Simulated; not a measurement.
# Cu2C2O6, PBE: a self-consistent calculation at fixed positions

Program: an electronic-structure code (development build), plane waves with its own PAW datasets. The cell is strained, with displaced atoms. It was generated, and needn't be a real material.

## Input

Lengths are in Å, energies in eV and positions fractional. Keys for the starting density, mixing and convergence are left out.

```yaml
crystal:
  lattice:
    - [4.76312, 0.000369, 0.001382]
    - [-2.381241, 4.157508, -0.004404]
    - [0.001274, -2.776405, 5.112574]
  atoms:
    - { symbol: Cu, position: [0.997506, 0.007374, 0.004698] }
    - { symbol: Cu, position: [0.481295, 0.981587, 0.499] }
    - { symbol: C, position: [0.25622, 0.51374, 0.764552] }
    - { symbol: C, position: [0.73083, 0.469196, 0.246674] }
    - { symbol: O, position: [0.502308, 0.498284, 0.748611] }
    - { symbol: O, position: [0.224161, 0.769597, 0.733748] }
    - { symbol: O, position: [0.977925, 0.248782, 0.754092] }
    - { symbol: O, position: [0.489747, 0.472703, 0.249765] }
    - { symbol: O, position: [0.765424, 0.262129, 0.244772] }
    - { symbol: O, position: [0.023513, 0.766657, 0.251436] }
kpoints:
  mp_grid: { grid: [5, 5, 4], shift: [0.0, 0.5, 0.5] }
magnetization:
  spin_polarized: false
scf:
  occupations: { method: fermi_dirac }
  lower_state_search: "off"
hamiltonian:
  pseudopotentials: { kind: paw }
  xc: pbe
basis:
  ecutwfc: 420
```

## Result

- Free energy: -17148.7095 eV per cell, -1714.8709 eV per atom (its zero depends on the PAW datasets)
- Energy extrapolated to zero smearing: -17148.6056 eV per cell
- Valence electrons: 82
- k-points at the start of the run: 50
- Spin: not polarised

Electrons near each atom are the smooth valence density's integral over a sphere (radii in Å: Cu 1.40, C 1.06, O 0.95). The spheres may overlap, only waves up to 11 Å⁻¹ are summed, and the values aren't ionic charges.

| Atom | Electrons |
|---|---|
| Cu 1 | 18.25 |
| Cu 2 | 18.25 |
| C 3 | 5.97 |
| C 4 | 7.24 |
| O 5 | 6.02 |
| O 6 | 5.79 |
| O 7 | 5.91 |
| O 8 | 6.15 |
| O 9 | 6.30 |
| O 10 | 5.77 |

Long-wave Fourier components of the smooth valence density, as its integral over the cell times exp(-iG·r), in electrons:

| h k l | d, Å | Re | Im |
|---|---|---|---|
| 0 0 1 | 5.110 | 0.00 | -0.67 |
| 0 1 -1 | 4.015 | 1.22 | -3.32 |
| 1 0 0 | 3.990 | 0.96 | -1.91 |
| 1 -1 0 | 3.989 | -1.03 | -1.13 |
| 0 1 0 | 3.652 | 17.2 | -0.12 |
| 1 -1 1 | 3.640 | 17.8 | 0.97 |
| 1 0 -1 | 3.639 | 18.3 | 2.44 |
| 0 1 -2 | 2.821 | 38.9 | 3.03 |
| 1 0 1 | 2.810 | 38.6 | 2.46 |
| 1 -1 -1 | 2.808 | 39.4 | 1.68 |
| 0 0 2 | 2.555 | -0.24 | -1.25 |
| 0 1 1 | 2.466 | -1.23 | -2.87 |
| 1 -1 2 | 2.464 | -0.08 | 2.31 |
| 1 0 -2 | 2.463 | -0.31 | -0.59 |

This state isn't known to be the ground state.
